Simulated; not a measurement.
# O4C4H2Li2, PBE: a self-consistent calculation at fixed positions

Program: an electronic-structure code (development build), plane waves with its own PAW datasets. The cell is disordered. It was generated, and needn't be a real material.

## Input

Lengths are in Å, energies in eV and positions fractional. Keys for the starting density, mixing and convergence are left out.

```yaml
crystal:
  lattice:
    - [4.887082, -0.179048, -1.459041]
    - [-0.367865, 4.826223, 0.227227]
    - [-0.08442, -0.082491, 5.37554]
  atoms:
    - { symbol: O, position: [0.928608, 0.358822, 0.264921] }
    - { symbol: O, position: [0.539409, 0.152484, 0.604889] }
    - { symbol: O, position: [0.37383, 0.193942, 0.228622] }
    - { symbol: O, position: [0.442514, 0.028677, 0.923571] }
    - { symbol: C, position: [0.126972, 0.017665, 0.458925] }
    - { symbol: C, position: [0.690872, 0.943272, 0.294631] }
    - { symbol: C, position: [0.36779, 0.615482, 0.143534] }
    - { symbol: C, position: [0.97805, 0.771388, 0.106572] }
    - { symbol: H, position: [0.160175, 0.774655, 0.846234] }
    - { symbol: H, position: [0.65182, 0.460432, 0.374353] }
    - { symbol: Li, position: [0.026248, 0.281756, 0.816239] }
    - { symbol: Li, position: [0.44457, 0.639064, 0.635575] }
kpoints:
  mp_grid: { grid: [4, 4, 4], shift: [0.5, 0.0, 0.0] }
magnetization:
  spin_polarized: false
scf:
  occupations: { method: cold, width: 0.033 }
  lower_state_search: "off"
hamiltonian:
  pseudopotentials: { kind: paw }
  xc: pbe
basis:
  ecutwfc: 420
```

## Result

- Free energy: -3683.6295 eV per cell, -306.9691 eV per atom (its zero depends on the PAW datasets)
- Energy extrapolated to zero smearing: -3683.6296 eV per cell
- Valence electrons: 48
- k-points at the start of the run: 32
- Spin: not polarised

Electrons near each atom are the smooth valence density's integral over a sphere (radii in Å: O 0.95, C 1.06, H 0.66, Li 1.40). The spheres may overlap, only waves up to 11 Å⁻¹ are summed, and the values aren't ionic charges.

| Atom | Electrons |
|---|---|
| O 1 | 5.31 |
| O 2 | 5.33 |
| O 3 | 5.31 |
| O 4 | 5.31 |
| C 5 | 3.05 |
| C 6 | 3.02 |
| C 7 | 3.14 |
| C 8 | 3.07 |
| H 9 | 0.46 |
| H 10 | 0.42 |
| Li 11 | 2.41 |
| Li 12 | 2.42 |

Long-wave Fourier components of the smooth valence density, as its integral over the cell times exp(-iG·r), in electrons:

| h k l | d, Å | Re | Im |
|---|---|---|---|
| 0 0 1 | 5.129 | 0.66 | -9.39 |
| 1 0 0 | 4.835 | -6.90 | -4.39 |
| 0 1 0 | 4.810 | 8.26 | -8.38 |
| 1 0 -1 | 4.199 | -0.29 | 1.64 |
| 1 -1 0 | 3.628 | -7.08 | -4.01 |
| 0 1 -1 | 3.515 | 1.16 | 0.83 |
| 0 1 1 | 3.502 | -2.05 | 6.81 |
| 1 -1 -1 | 3.329 | -2.14 | 2.41 |
| 1 1 0 | 3.227 | -6.94 | 0.54 |
| 1 0 1 | 3.088 | 1.49 | -7.50 |
| 1 1 -1 | 3.020 | -3.57 | -1.93 |
| 1 -1 1 | 2.694 | -1.97 | -2.49 |
| 1 0 -2 | 2.611 | -1.92 | -5.80 |
| 0 0 2 | 2.564 | -5.51 | -1.99 |

This state isn't known to be the ground state.
